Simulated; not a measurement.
# Nd4Mg8, a composed functional: a self-consistent calculation at fixed positions

Program: an electronic-structure code (development build), plane waves with its own PAW datasets. The cell is strained, with displaced atoms. It was generated, and needn't be a real material.

## Input

Lengths are in Å, energies in eV and positions fractional. Keys for the starting density, mixing and convergence are left out.

```yaml
crystal:
  lattice:
    - [-4.152851, 8.692985, 4.406208]
    - [4.180004, 0.077371, 4.278619]
    - [4.30005, 4.441429, -0.042674]
  atoms:
    - { symbol: Nd, position: [0.993435, 0.985951, 0.997687] }
    - { symbol: Nd, position: [0.505369, 0.500922, 0.9995] }
    - { symbol: Nd, position: [0.124729, 0.376233, 0.257032] }
    - { symbol: Nd, position: [0.617823, 0.886694, 0.237985] }
    - { symbol: Mg, position: [0.310339, 0.925507, 0.628734] }
    - { symbol: Mg, position: [0.807387, 0.440014, 0.629786] }
    - { symbol: Mg, position: [0.064971, 0.682104, 0.620979] }
    - { symbol: Mg, position: [0.557622, 0.193504, 0.630258] }
    - { symbol: Mg, position: [0.313383, 0.937917, 0.14417] }
    - { symbol: Mg, position: [0.815754, 0.439084, 0.108098] }
    - { symbol: Mg, position: [0.314267, 0.435416, 0.626019] }
    - { symbol: Mg, position: [0.81603, 0.924531, 0.632865] }
kpoints:
  mp_grid: { grid: [2, 4, 4], shift: [0.5, 0.5, 0.5] }
magnetization:
  spin_polarized: false
scf:
  occupations: { method: fermi_dirac }
hamiltonian:
  pseudopotentials: { kind: paw }
  xc: { exchange: r2scan, correlation: pbe }
basis:
  ecutwfc: 500
```

## Result

- Free energy: -44777.5233 eV per cell, -3731.4603 eV per atom (its zero depends on the PAW datasets)
- Energy extrapolated to zero smearing: -44776.8142 eV per cell
- Valence electrons: 136
- k-points at the start of the run: 16
- Spin: not polarised

Electrons near each atom are the smooth valence density's integral over a sphere (radii in Å: Nd 1.40, Mg 1.40). The spheres may overlap, only waves up to 11 Å⁻¹ are summed, and the values aren't ionic charges.

| Atom | Electrons |
|---|---|
| Nd 1 | 11.47 |
| Nd 2 | 11.47 |
| Nd 3 | 11.47 |
| Nd 4 | 11.47 |
| Mg 5 | 8.93 |
| Mg 6 | 8.94 |
| Mg 7 | 8.95 |
| Mg 8 | 8.92 |
| Mg 9 | 8.94 |
| Mg 10 | 8.93 |
| Mg 11 | 8.93 |
| Mg 12 | 8.93 |

Long-wave Fourier components of the smooth valence density, as its integral over the cell times exp(-iG·r), in electrons:

| h k l | d, Å | Re | Im |
|---|---|---|---|
| 1 0 0 | 9.952 | -0.50 | 0.12 |
| 1 0 1 | 5.304 | -2.19 | 4.14 |
| 0 1 0 | 5.159 | -0.75 | 1.56 |
| 0 1 1 | 5.139 | 0.24 | -1.70 |
| 0 0 1 | 5.064 | -2.90 | 4.71 |
| 1 1 1 | 4.996 | -4.45 | -2.12 |
| 2 0 0 | 4.976 | -2.61 | 4.41 |
| 1 -1 0 | 4.877 | -4.58 | -5.55 |
| 2 0 1 | 4.373 | -0.26 | -0.92 |
| 1 1 0 | 4.331 | -0.12 | 1.18 |
| 1 -1 -1 | 4.231 | -1.13 | -1.73 |
| 2 1 1 | 4.002 | 2.76 | 1.84 |
| 1 0 -1 | 3.996 | 1.39 | 2.71 |
| 2 -1 0 | 3.872 | 1.93 | 1.40 |

This state isn't known to be the ground state.
